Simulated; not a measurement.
# CuRbNa2O2, PBE: a self-consistent calculation at fixed positions

Program: an electronic-structure code (development build), plane waves with its own PAW datasets. The cell is a known structure type with other elements put in, then strained and with its atoms displaced. It was generated, and needn't be a real material.

## Input

Lengths are in Å, energies in eV and positions fractional. Keys for the starting density, mixing and convergence are left out.

```yaml
crystal:
  lattice:
    - [-0.085903, 4.540281, -0.06143]
    - [4.448423, -0.085903, 0.037167]
    - [2.134486, 2.304498, -5.775916]
  atoms:
    - { symbol: Cu, position: [0.010851, 0.031957, 0.992831] }
    - { symbol: Rb, position: [0.592399, 0.558773, 0.834587] }
    - { symbol: Na, position: [0.27042, 0.793306, 0.470603] }
    - { symbol: Na, position: [0.777335, 0.253757, 0.46197] }
    - { symbol: O, position: [0.8369, 0.840341, 0.351601] }
    - { symbol: O, position: [0.158687, 0.177681, 0.676782] }
kpoints:
  mp_grid: { grid: [4, 4, 3], shift: [0.5, 0.0, 0.5] }
magnetization:
  spin_polarized: false
scf:
  occupations: { method: fermi_dirac }
  lower_state_search: "off"
hamiltonian:
  pseudopotentials: { kind: paw }
  xc: pbe
basis:
  ecutwfc: 420
```

## Result

- Free energy: -14001.2903 eV per cell, -2333.5484 eV per atom (its zero depends on the PAW datasets)
- Energy extrapolated to zero smearing: -14001.2903 eV per cell
- Valence electrons: 58
- k-points at the start of the run: 24
- Spin: not polarised

Electrons near each atom are the smooth valence density's integral over a sphere (radii in Å: Cu 1.40, Rb 1.40, Na 1.40, O 0.95). The spheres may overlap, only waves up to 11 Å⁻¹ are summed, and the values aren't ionic charges.

| Atom | Electrons |
|---|---|
| Cu 1 | 18.73 |
| Rb 2 | 7.50 |
| Na 3 | 8.37 |
| Na 4 | 8.42 |
| O 5 | 5.56 |
| O 6 | 5.57 |

Long-wave Fourier components of the smooth valence density, as the integral over the cell of the density times exp(-iG·r), in electrons:

| h k l | d, Å | Re | Im |
|---|---|---|---|
| 0 0 1 | 5.762 | -0.75 | 3.96 |
| 1 0 1 | 4.260 | 16.1 | -3.38 |
| 1 0 0 | 4.184 | 17.6 | 2.13 |
| 0 1 0 | 4.170 | 17.8 | -1.70 |
| 0 1 1 | 4.126 | 14.6 | -7.04 |
| 1 -1 0 | 3.237 | 15.3 | 1.73 |
| 1 1 1 | 3.117 | 14.6 | -2.97 |
| 1 0 2 | 2.970 | 4.80 | -2.43 |
| 0 1 -1 | 2.929 | 3.09 | 0.64 |
| 1 0 -1 | 2.894 | 4.92 | 1.67 |
| 0 1 2 | 2.884 | 8.32 | -2.82 |
| 0 0 2 | 2.881 | 20.4 | 10.9 |
| 1 -1 1 | 2.859 | 24.3 | 8.20 |
| 1 -1 -1 | 2.786 | 23.5 | -5.72 |

This state isn't known to be the ground state.
